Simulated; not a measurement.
# F2Cu2Tm2Se2, a composed functional: a self-consistent calculation at fixed positions

Program: an electronic-structure code (development build), plane waves with its own PAW datasets. The cell is a known structure type with other elements put in, at an estimated volume. It was generated, and needn't be a real material.

## Input

Lengths are in Å, energies in eV and positions fractional. Keys for the starting density, mixing and convergence are left out.

```yaml
crystal:
  lattice:
    - [4.034729, 0.0, 0.0]
    - [0.0, 4.034729, 0.0]
    - [0.0, 0.0, 8.762444]
  atoms:
    - { symbol: F, position: [0.75, 0.25, 0.0] }
    - { symbol: F, position: [0.25, 0.75, 0.0] }
    - { symbol: Cu, position: [0.75, 0.25, 0.5] }
    - { symbol: Cu, position: [0.25, 0.75, 0.5] }
    - { symbol: Tm, position: [0.25, 0.25, 0.16395] }
    - { symbol: Tm, position: [0.75, 0.75, 0.83605] }
    - { symbol: Se, position: [0.25, 0.25, 0.67113] }
    - { symbol: Se, position: [0.75, 0.75, 0.32887] }
kpoints:
  mp_grid: { grid: [5, 5, 2], shift: [0.5, 0.5, 0.5] }
magnetization:
  spin_polarized: false
scf:
  occupations: { method: gaussian, width: 0.0397 }
  lower_state_search: standard
hamiltonian:
  pseudopotentials: { kind: paw }
  xc: { exchange: r2scan, correlation: pbe }
basis:
  ecutwfc: 500
```

## Result

- Free energy: -51686.2563 eV per cell, -6460.7820 eV per atom (its zero depends on the PAW datasets)
- Energy extrapolated to zero smearing: -51686.2330 eV per cell
- Valence electrons: 130
- k-points at the start of the run: 6
- Spin: not polarised

Electrons near each atom are the smooth valence density's integral over a sphere (radii in Å: F 0.96, Cu 1.40, Tm 1.40, Se 1.40). The spheres may overlap, only waves up to 11 Å⁻¹ are summed, and the values aren't ionic charges.

| Atom | Electrons |
|---|---|
| F 1 | 6.75 |
| F 2 | 6.75 |
| Cu 3 | 18.46 |
| Cu 4 | 18.46 |
| Tm 5 | 20.76 |
| Tm 6 | 20.76 |
| Se 7 | 15.23 |
| Se 8 | 15.23 |

Long-wave Fourier components of the smooth valence density, as its integral over the cell times exp(-iG·r), in electrons:

| h k l | d, Å | Re | Im |
|---|---|---|---|
| 0 0 1 | 8.762 | -15.2 | 0.00 |
| 0 0 2 | 4.381 | 13.6 | 0.00 |
| 0 1 1 | 3.665 | -8.44 | 0.00 |
| 0 1 -1 | 3.665 | 8.44 | 0.00 |
| 1 0 1 | 3.665 | -8.44 | 0.00 |
| 1 0 -1 | 3.665 | 8.44 | 0.00 |
| 0 1 2 | 2.968 | -46.0 | 0.00 |
| 0 1 -2 | 2.968 | 46.0 | 0.00 |
| 1 0 2 | 2.968 | -46.0 | 0.00 |
| 1 0 -2 | 2.968 | 46.0 | 0.00 |
| 0 0 3 | 2.921 | -27.9 | 0.00 |
| 1 1 0 | 2.853 | -12.7 | 0.00 |
| 1 -1 0 | 2.853 | 12.7 | 0.00 |
| 1 1 1 | 2.713 | -23.2 | 0.00 |

This state isn't known to be the ground state.
